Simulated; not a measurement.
# Li5O5In, r2SCAN with spin-orbit coupling: a self-consistent calculation at fixed positions

Program: an electronic-structure code (development build), plane waves with its own PAW datasets. The cell is a known structure type with other elements put in, then strained and with its atoms displaced. It was generated, and needn't be a real material.

## Input

Lengths are in Å, energies in eV and positions fractional. Keys for the starting density, mixing and convergence are left out.

```yaml
crystal:
  lattice:
    - [0.050503, 4.010258, 0.062477]
    - [4.943806, -1.943496, -0.06256]
    - [1.966386, -0.061909, -5.546206]
  atoms:
    - { symbol: Li, position: [0.31256, 0.619489, 0.846822] }
    - { symbol: Li, position: [0.666267, 0.361501, 0.16427] }
    - { symbol: O, position: [0.12719, 0.285777, 0.170618] }
    - { symbol: O, position: [0.865366, 0.725046, 0.818205] }
    - { symbol: In, position: [0.976073, 0.980594, 0.99445] }
    - { symbol: O, position: [0.177924, 0.337455, 0.696984] }
    - { symbol: O, position: [0.844649, 0.683437, 0.315537] }
    - { symbol: Li, position: [0.995674, 0.004042, 0.507778] }
    - { symbol: Li, position: [0.259434, 0.562755, 0.358245] }
    - { symbol: Li, position: [0.723922, 0.454407, 0.655535] }
    - { symbol: O, position: [0.506944, 0.008305, 0.010068] }
kpoints:
  mp_grid: { grid: [5, 4, 3], shift: [0.0, 0.0, 0.0] }
magnetization:
  noncollinear: true
  spin_orbit: true
scf:
  occupations: { method: fermi_dirac }
hamiltonian:
  pseudopotentials: { kind: paw_fr }
  xc: r2scan
basis:
  ecutwfc: 500
```

## Result

- Free energy: -9474.2549 eV per cell, -861.2959 eV per atom (its zero depends on the PAW datasets)
- Energy extrapolated to zero smearing: -9474.1542 eV per cell
- Valence electrons: 58
- k-points at the start of the run: 31
- Spin: spinor wavefunctions, with every site's spin moment under 0.01 μB

Electrons near each atom are the smooth valence density's integral over a sphere (radii in Å: Li 1.40, O 0.95, In 1.40). The spheres may overlap, only waves up to 11 Å⁻¹ are summed, and the values aren't ionic charges.

| Atom | Electrons |
|---|---|
| Li 1 | 3.55 |
| Li 2 | 3.28 |
| O 3 | 5.65 |
| O 4 | 5.77 |
| In 5 | 12.50 |
| O 6 | 5.68 |
| O 7 | 5.69 |
| Li 8 | 3.33 |
| Li 9 | 3.49 |
| Li 10 | 3.62 |
| O 11 | 5.68 |

Long-wave Fourier components of the smooth valence density, as its integral over the cell times exp(-iG·r), in electrons:

| h k l | d, Å | Re | Im |
|---|---|---|---|
| 0 0 1 | 5.532 | 14.6 | 0.53 |
| 0 1 0 | 4.671 | 2.75 | 1.33 |
| 0 1 1 | 4.379 | 12.2 | -0.59 |
| 1 0 0 | 3.729 | 15.5 | 1.25 |
| 1 -1 0 | 3.639 | 14.8 | 0.49 |
| 1 -1 -1 | 3.293 | 2.32 | -0.83 |
| 1 0 1 | 3.258 | 2.75 | 1.23 |
| 0 1 -1 | 3.088 | 13.7 | 0.42 |
| 1 0 -1 | 2.950 | 0.17 | 0.73 |
| 0 1 2 | 2.842 | 3.30 | 0.49 |
| 1 -1 1 | 2.837 | 0.61 | 2.20 |
| 0 0 2 | 2.766 | -1.17 | 0.15 |
| 1 1 1 | 2.533 | -0.73 | 1.94 |
| 1 1 0 | 2.501 | -5.87 | 3.66 |

A later search on this cell and these settings reached a state 13 meV per atom lower, so the state above isn't the ground state.
